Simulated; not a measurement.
# ScCo2Si2, r2SCAN: a self-consistent calculation at fixed positions

Program: an electronic-structure code (development build), plane waves with its own PAW datasets. The cell is a known structure type with other elements put in, then strained and with its atoms displaced. It was generated, and needn't be a real material.

## Input

Lengths are in Å, energies in eV and positions fractional. Keys for the starting density, mixing and convergence are left out.

```yaml
crystal:
  lattice:
    - [0.008719, 3.666706, -0.018496]
    - [3.665072, 0.008719, 0.027807]
    - [1.801389, 1.86133, -4.726994]
  atoms:
    - { symbol: Sc, position: [0.984636, 0.977715, 0.015492] }
    - { symbol: Co, position: [0.736486, 0.23633, 0.496763] }
    - { symbol: Co, position: [0.285142, 0.755239, 0.487594] }
    - { symbol: Si, position: [0.400686, 0.348087, 0.287446] }
    - { symbol: Si, position: [0.626766, 0.592238, 0.715764] }
kpoints:
  mp_grid: { grid: [5, 5, 4], shift: [0.5, 0.5, 0.5] }
magnetization:
  spin_polarized: false
scf:
  occupations: { method: fermi_dirac }
  lower_state_search: "off"
hamiltonian:
  pseudopotentials: { kind: paw }
  xc: r2scan
basis:
  ecutwfc: 500
```

## Result

- Free energy: -13683.4913 eV per cell, -2736.6983 eV per atom (its zero depends on the PAW datasets)
- Energy extrapolated to zero smearing: -13683.4463 eV per cell
- Valence electrons: 53
- k-points at the start of the run: 50
- Spin: not polarised

Electrons near each atom are the smooth valence density's integral over a sphere (radii in Å: Sc 1.40, Co 1.39, Si 1.40). The spheres may overlap, only waves up to 11 Å⁻¹ are summed, and the values aren't ionic charges.

| Atom | Electrons |
|---|---|
| Sc 1 | 9.55 |
| Co 2 | 17.98 |
| Co 3 | 17.93 |
| Si 4 | 5.01 |
| Si 5 | 4.63 |

Long-wave Fourier components of the smooth valence density, as its integral over the cell times exp(-iG·r), in electrons:

| h k l | d, Å | Re | Im |
|---|---|---|---|
| 0 0 1 | 4.731 | -22.6 | -2.31 |
| 0 1 0 | 3.435 | 6.38 | 0.59 |
| 1 0 1 | 3.430 | 9.01 | 0.08 |
| 1 0 0 | 3.407 | 0.49 | 1.18 |
| 0 1 1 | 3.400 | 4.63 | -0.03 |
| 1 1 1 | 2.598 | -16.3 | 0.72 |
| 1 -1 0 | 2.586 | -16.5 | 1.56 |
| 0 1 -1 | 2.409 | 3.80 | 1.43 |
| 1 0 2 | 2.403 | 3.82 | -0.67 |
| 1 0 -1 | 2.379 | 9.63 | 0.43 |
| 0 1 2 | 2.373 | 5.83 | -0.13 |
| 0 0 2 | 2.365 | 25.8 | 1.20 |
| 1 -1 1 | 2.286 | 25.8 | -1.54 |
| 1 1 0 | 2.281 | 25.5 | 0.24 |

This state isn't known to be the ground state.
